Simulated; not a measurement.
# Sb4Yb4Pd4, r2SCAN: a self-consistent calculation at fixed positions

Program: an electronic-structure code (development build), plane waves with its own PAW datasets. The cell is disordered. It was generated, and needn't be a real material.

## Input

Lengths are in Å, energies in eV and positions fractional. Keys for the starting density, mixing and convergence are left out.

```yaml
crystal:
  lattice:
    - [6.0896, 0.238318, -0.898276]
    - [-1.186603, 7.022885, 2.028396]
    - [0.409025, -1.411821, 6.136841]
  atoms:
    - { symbol: Sb, position: [0.981009, 0.792051, 0.361881] }
    - { symbol: Sb, position: [0.265926, 0.999609, 0.113307] }
    - { symbol: Sb, position: [0.634108, 0.462372, 0.413555] }
    - { symbol: Sb, position: [0.692783, 0.961939, 0.11592] }
    - { symbol: Yb, position: [0.827145, 0.360027, 0.032316] }
    - { symbol: Yb, position: [0.742343, 0.728668, 0.756733] }
    - { symbol: Yb, position: [0.107527, 0.419551, 0.49501] }
    - { symbol: Yb, position: [0.349712, 0.495052, 0.012835] }
    - { symbol: Pd, position: [0.469023, 0.21731, 0.707079] }
    - { symbol: Pd, position: [0.418457, 0.751881, 0.382751] }
    - { symbol: Pd, position: [0.005499, 0.096862, 0.781713] }
    - { symbol: Pd, position: [0.229468, 0.819342, 0.735255] }
kpoints:
  mp_grid: { grid: [3, 3, 3], shift: [0.0, 0.0, 0.5] }
magnetization:
  spin_polarized: false
scf:
  occupations: { method: fermi_dirac }
  lower_state_search: standard
hamiltonian:
  pseudopotentials: { kind: paw }
  xc: r2scan
basis:
  ecutwfc: 500
```

## Result

- Free energy: -109165.6541 eV per cell, -9097.1378 eV per atom (its zero depends on the PAW datasets)
- Energy extrapolated to zero smearing: -109165.4199 eV per cell
- Valence electrons: 228
- k-points at the start of the run: 14
- Spin: not polarised

Electrons near each atom are the smooth valence density's integral over a sphere (radii in Å: Sb 1.40, Yb 1.40, Pd 1.40). The spheres may overlap, only waves up to 11 Å⁻¹ are summed, and the values aren't ionic charges.

| Atom | Electrons |
|---|---|
| Sb 1 | 13.33 |
| Sb 2 | 13.26 |
| Sb 3 | 13.38 |
| Sb 4 | 13.33 |
| Yb 5 | 22.16 |
| Yb 6 | 22.16 |
| Yb 7 | 22.09 |
| Yb 8 | 22.10 |
| Pd 9 | 17.20 |
| Pd 10 | 17.51 |
| Pd 11 | 17.33 |
| Pd 12 | 17.37 |

Long-wave Fourier components of the smooth valence density, as its integral over the cell times exp(-iG·r), in electrons:

| h k l | d, Å | Re | Im |
|---|---|---|---|
| 0 1 0 | 7.305 | -17.3 | 12.4 |
| 0 0 1 | 6.284 | 7.29 | 17.8 |
| 1 0 0 | 6.059 | -0.22 | -7.46 |
| 1 -1 0 | 5.076 | 4.78 | 5.26 |
| 0 1 1 | 4.837 | 16.3 | -6.76 |
| 0 1 -1 | 4.694 | 6.32 | -29.7 |
| 1 0 -1 | 4.548 | -6.94 | 5.38 |
| 1 1 0 | 4.338 | 10.4 | -11.6 |
| 1 0 1 | 4.196 | -6.17 | 19.8 |
| 1 -1 -1 | 4.131 | -10.6 | -17.0 |
| 1 -1 1 | 3.788 | 12.7 | 26.6 |
| 0 2 0 | 3.652 | -3.09 | 36.8 |
| 1 1 -1 | 3.638 | 21.5 | 3.26 |
| 1 1 1 | 3.506 | 15.4 | -9.96 |

This state isn't known to be the ground state.
